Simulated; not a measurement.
# SrCl2, a composed functional: a self-consistent calculation at fixed positions

Program: an electronic-structure code (development build), plane waves with its own PAW datasets. The cell matches entry 9009042 of the Crystallography Open Database, at 0.990 times its volume per atom.

## Input

Lengths are in Å, energies in eV and positions fractional. Keys for the starting density, mixing and convergence are left out.

```yaml
crystal:
  lattice:
    - [0.0, 3.476745, 3.476745]
    - [3.476745, 0.0, 3.476745]
    - [3.476745, 3.476745, 0.0]
  atoms:
    - { symbol: Sr, position: [0.0, 0.0, 0.0] }
    - { symbol: Cl, position: [0.25, 0.25, 0.25] }
    - { symbol: Cl, position: [0.75, 0.75, 0.75] }
kpoints:
  mp_grid: { grid: [5, 5, 5], shift: [0.0, 0.0, 0.0] }
magnetization:
  spin_polarized: false
scf:
  occupations: { method: fermi_dirac }
  lower_state_search: "off"
hamiltonian:
  pseudopotentials: { kind: paw }
  xc: { exchange: { rpbe: 0.79, rpw86: 0.21 }, correlation: pbe }
basis:
  ecutwfc: 420
```

## Result

- Free energy: -5736.3530 eV per cell, -1912.1177 eV per atom (its zero depends on the PAW datasets)
- Energy extrapolated to zero smearing: -5736.3530 eV per cell
- Valence electrons: 24
- k-points at the start of the run: 10
- Spin: not polarised

Electrons near each atom are the smooth valence density's integral over a sphere (radii in Å: Sr 1.40, Cl 1.28). The spheres may overlap, only waves up to 11 Å⁻¹ are summed, and the values aren't ionic charges.

| Atom | Electrons |
|---|---|
| Sr 1 | 7.97 |
| Cl 2 | 6.28 |
| Cl 3 | 6.28 |

Long-wave Fourier components of the smooth valence density, as its integral over the cell times exp(-iG·r), in electrons:

| h k l | d, Å | Re | Im |
|---|---|---|---|
| 0 0 1 | 4.015 | 6.11 | 0.00 |
| 0 1 0 | 4.015 | 6.11 | 0.00 |
| 1 0 0 | 4.015 | 6.11 | 0.00 |
| 1 1 1 | 4.015 | 6.11 | 0.00 |
| 0 1 1 | 3.477 | -3.19 | 0.00 |
| 1 0 1 | 3.477 | -3.19 | 0.00 |
| 1 1 0 | 3.477 | -3.19 | 0.00 |
| 0 1 -1 | 2.458 | 8.53 | 0.00 |
| 1 0 -1 | 2.458 | 8.53 | 0.00 |
| 1 1 2 | 2.458 | 8.53 | 0.00 |
| 1 2 1 | 2.458 | 8.53 | 0.00 |
| 1 -1 0 | 2.458 | 8.53 | 0.00 |
| 2 1 1 | 2.458 | 8.53 | 0.00 |
| 0 1 2 | 2.097 | 2.59 | 0.00 |

This state isn't known to be the ground state.
